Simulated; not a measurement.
# NaRhRb2F6, a composed functional: a self-consistent calculation at fixed positions

Program: an electronic-structure code (development build), plane waves with its own PAW datasets. The cell is strained, with displaced atoms. It was generated, and needn't be a real material.

## Input

Lengths are in Å, energies in eV and positions fractional. Keys for the starting density, mixing and convergence are left out.

```yaml
crystal:
  lattice:
    - [0.032175, 3.794402, 4.122379]
    - [4.473501, -0.276483, 4.431036]
    - [4.252474, 3.882033, -0.055456]
  atoms:
    - { symbol: Na, position: [0.49981, 0.505499, 0.502139] }
    - { symbol: Rh, position: [0.968132, 0.061663, 0.965243] }
    - { symbol: Rb, position: [0.263934, 0.25945, 0.2626] }
    - { symbol: Rb, position: [0.789349, 0.744765, 0.745613] }
    - { symbol: F, position: [0.767245, 0.240881, 0.244684] }
    - { symbol: F, position: [0.200921, 0.780191, 0.237585] }
    - { symbol: F, position: [0.232171, 0.741139, 0.824434] }
    - { symbol: F, position: [0.747441, 0.273125, 0.729976] }
    - { symbol: F, position: [0.218867, 0.246868, 0.782134] }
    - { symbol: F, position: [0.776793, 0.755536, 0.241119] }
kpoints:
  mp_grid: { grid: [2, 2, 2], shift: [0, 0, 0] }
magnetization:
  spin_polarized: false
scf:
  occupations: { method: fermi_dirac }
hamiltonian:
  pseudopotentials: { kind: paw }
  xc: { preset: r2scan0, exx: 0.217 }
basis:
  ecutwfc: 500
```

## Result

The hybrid ran on the mesh above. Its free energy and density were then corrected to a 4×4×4 mesh, by adding the change that an r2SCAN run showed between the two meshes.

- Free energy: -19321.4254 eV per cell, -1932.1425 eV per atom (its zero depends on the PAW datasets)
- Valence electrons: 86
- k-points at the start of the run: 8
- Spin: not polarised

Electrons near each atom are the smooth valence density's integral over a sphere (radii in Å: Na 1.40, Rh 1.40, Rb 1.40, F 0.96). The spheres may overlap, only waves up to 11 Å⁻¹ are summed, and the values aren't ionic charges.

| Atom | Electrons |
|---|---|
| Na 1 | 8.72 |
| Rh 2 | 16.68 |
| Rb 3 | 7.48 |
| Rb 4 | 7.48 |
| F 5 | 6.76 |
| F 6 | 6.76 |
| F 7 | 6.73 |
| F 8 | 6.88 |
| F 9 | 6.80 |
| F 10 | 6.73 |

Long-wave Fourier components of the smooth valence density, as its integral over the cell times exp(-iG·r), in electrons:

| h k l | d, Å | Re | Im |
|---|---|---|---|
| 0 1 0 | 5.159 | 5.16 | -4.86 |
| 0 0 1 | 4.824 | 9.43 | 2.11 |
| 1 1 1 | 4.711 | 10.2 | 0.54 |
| 1 0 0 | 4.682 | 12.1 | 2.84 |
| 0 1 1 | 4.338 | 21.7 | -1.98 |
| 1 1 0 | 4.287 | 21.4 | 0.03 |
| 1 0 1 | 3.963 | 20.3 | 0.55 |
| 1 2 1 | 3.138 | 14.4 | -5.11 |
| 0 1 -1 | 3.043 | 12.5 | -0.90 |
| 1 -1 0 | 2.989 | 13.1 | 2.07 |
| 1 0 -1 | 2.968 | 15.4 | -3.75 |
| 1 1 2 | 2.867 | 14.8 | 0.34 |
| 2 1 1 | 2.792 | 13.3 | -4.55 |
| 1 2 0 | 2.688 | -2.82 | -4.75 |

This state isn't known to be the ground state.
